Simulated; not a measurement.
# Mn2Si2Hg, PBE: a self-consistent calculation at fixed positions

Program: an electronic-structure code (development build), plane waves with its own PAW datasets. The cell is a known structure type with other elements put in, then strained and with its atoms displaced. It was generated, and needn't be a real material.

## Input

Lengths are in Å, energies in eV and positions fractional. Keys for the starting density, mixing and convergence are left out.

```yaml
crystal:
  lattice:
    - [-0.00038, 4.079776, -0.000364]
    - [4.079351, -0.00038, 5.3e-05]
    - [2.03942, 2.040144, -4.994433]
  atoms:
    - { symbol: Mn, position: [0.721116, 0.32344, 0.451101] }
    - { symbol: Mn, position: [0.22742, 0.699335, 0.484571] }
    - { symbol: Si, position: [0.402727, 0.322442, 0.263693] }
    - { symbol: Si, position: [0.581689, 0.599753, 0.765394] }
    - { symbol: Hg, position: [0.011163, 0.980882, 0.999281] }
kpoints:
  mp_grid: { grid: [5, 5, 4], shift: [0.0, 0.0, 0.5] }
magnetization:
  spin_polarized: false
scf:
  occupations: { method: fermi_dirac }
  lower_state_search: "off"
hamiltonian:
  pseudopotentials: { kind: paw }
  xc: pbe
basis:
  ecutwfc: 420
```

## Result

- Free energy: -22880.0489 eV per cell, -4576.0098 eV per atom (its zero depends on the PAW datasets)
- Energy extrapolated to zero smearing: -22879.9261 eV per cell
- Valence electrons: 58
- k-points at the start of the run: 50
- Spin: not polarised

Electrons near each atom are the smooth valence density's integral over a sphere (radii in Å: Mn 1.40, Si 1.40, Hg 1.40). The spheres may overlap, only waves up to 11 Å⁻¹ are summed, and the values aren't ionic charges.

| Atom | Electrons |
|---|---|
| Mn 1 | 14.90 |
| Mn 2 | 14.70 |
| Si 3 | 4.11 |
| Si 4 | 3.37 |
| Hg 5 | 18.49 |

Long-wave Fourier components of the smooth valence density, as its integral over the cell times exp(-iG·r), in electrons:

| h k l | d, Å | Re | Im |
|---|---|---|---|
| 0 0 1 | 4.994 | -8.68 | -5.15 |
| 1 0 1 | 3.777 | 15.5 | 0.24 |
| 1 0 0 | 3.777 | 11.1 | -1.25 |
| 0 1 0 | 3.777 | 3.30 | 1.81 |
| 0 1 1 | 3.776 | 18.4 | 2.31 |
| 1 -1 0 | 2.885 | -4.45 | -7.06 |
| 1 1 1 | 2.884 | -4.84 | -4.66 |
| 1 0 2 | 2.580 | 8.22 | -3.20 |
| 0 1 -1 | 2.579 | 20.3 | -0.83 |
| 0 1 2 | 2.579 | 8.37 | 0.35 |
| 1 0 -1 | 2.579 | 9.94 | -0.76 |
| 1 -1 1 | 2.498 | 24.3 | 4.89 |
| 1 -1 -1 | 2.498 | 28.0 | -1.43 |
| 1 1 2 | 2.498 | 26.0 | 9.13 |

This state isn't known to be the ground state.
